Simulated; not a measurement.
# Al2C2Mg, a composed functional: a self-consistent calculation at fixed positions

Program: an electronic-structure code (development build), plane waves with its own PAW datasets. The cell is disordered. It was generated, and needn't be a real material.

## Input

Lengths are in Å, energies in eV and positions fractional. Keys for the starting density, mixing and convergence are left out.

```yaml
crystal:
  lattice:
    - [4.47698, 0.585906, 0.301674]
    - [-0.190946, 3.840811, -0.559703]
    - [-0.504108, -0.949226, 3.542368]
  atoms:
    - { symbol: Al, position: [0.204976, 0.960149, 0.600688] }
    - { symbol: Al, position: [0.58194, 0.350673, 0.91256] }
    - { symbol: C, position: [0.938502, 0.269987, 0.301695] }
    - { symbol: C, position: [0.556538, 0.970314, 0.201364] }
    - { symbol: Mg, position: [0.049583, 0.610181, 0.946599] }
kpoints:
  mp_grid: { grid: [4, 5, 5], shift: [0.0, 0.5, 0.5] }
magnetization:
  spin_polarized: false
scf:
  occupations: { method: fermi_dirac }
  lower_state_search: "off"
hamiltonian:
  pseudopotentials: { kind: paw }
  xc: { exchange: r2scan, correlation: pbe }
basis:
  ecutwfc: 500
```

## Result

- Free energy: -3503.1084 eV per cell, -700.6217 eV per atom (its zero depends on the PAW datasets)
- Energy extrapolated to zero smearing: -3503.0786 eV per cell
- Valence electrons: 24
- k-points at the start of the run: 51
- Spin: not polarised

Electrons near each atom are the smooth valence density's integral over a sphere (radii in Å: Al 1.40, C 1.06, Mg 1.40). The spheres may overlap, only waves up to 11 Å⁻¹ are summed, and the values aren't ionic charges.

| Atom | Electrons |
|---|---|
| Al 1 | 2.51 |
| Al 2 | 2.57 |
| C 3 | 3.61 |
| C 4 | 3.56 |
| Mg 5 | 9.70 |

Long-wave Fourier components of the smooth valence density, as its integral over the cell times exp(-iG·r), in electrons:

| h k l | d, Å | Re | Im |
|---|---|---|---|
| 1 0 0 | 4.498 | 7.00 | -1.02 |
| 0 1 0 | 3.585 | -3.23 | 2.09 |
| 0 0 1 | 3.405 | 7.11 | -1.72 |
| 0 1 -1 | 3.135 | -1.99 | 8.48 |
| 1 1 0 | 2.849 | -5.07 | 3.84 |
| 1 0 -1 | 2.832 | 2.12 | -3.64 |
| 1 -1 0 | 2.760 | -9.06 | -0.27 |
| 1 1 -1 | 2.710 | -0.61 | 6.02 |
| 1 0 1 | 2.611 | 6.75 | 0.28 |
| 1 -1 1 | 2.453 | -2.61 | -2.14 |
| 2 0 0 | 2.249 | 7.28 | -3.38 |
| 0 1 1 | 2.102 | -5.89 | 1.47 |
| 2 0 -1 | 1.954 | 3.19 | -3.50 |
| 2 1 0 | 1.934 | 0.66 | 4.07 |

This state isn't known to be the ground state.
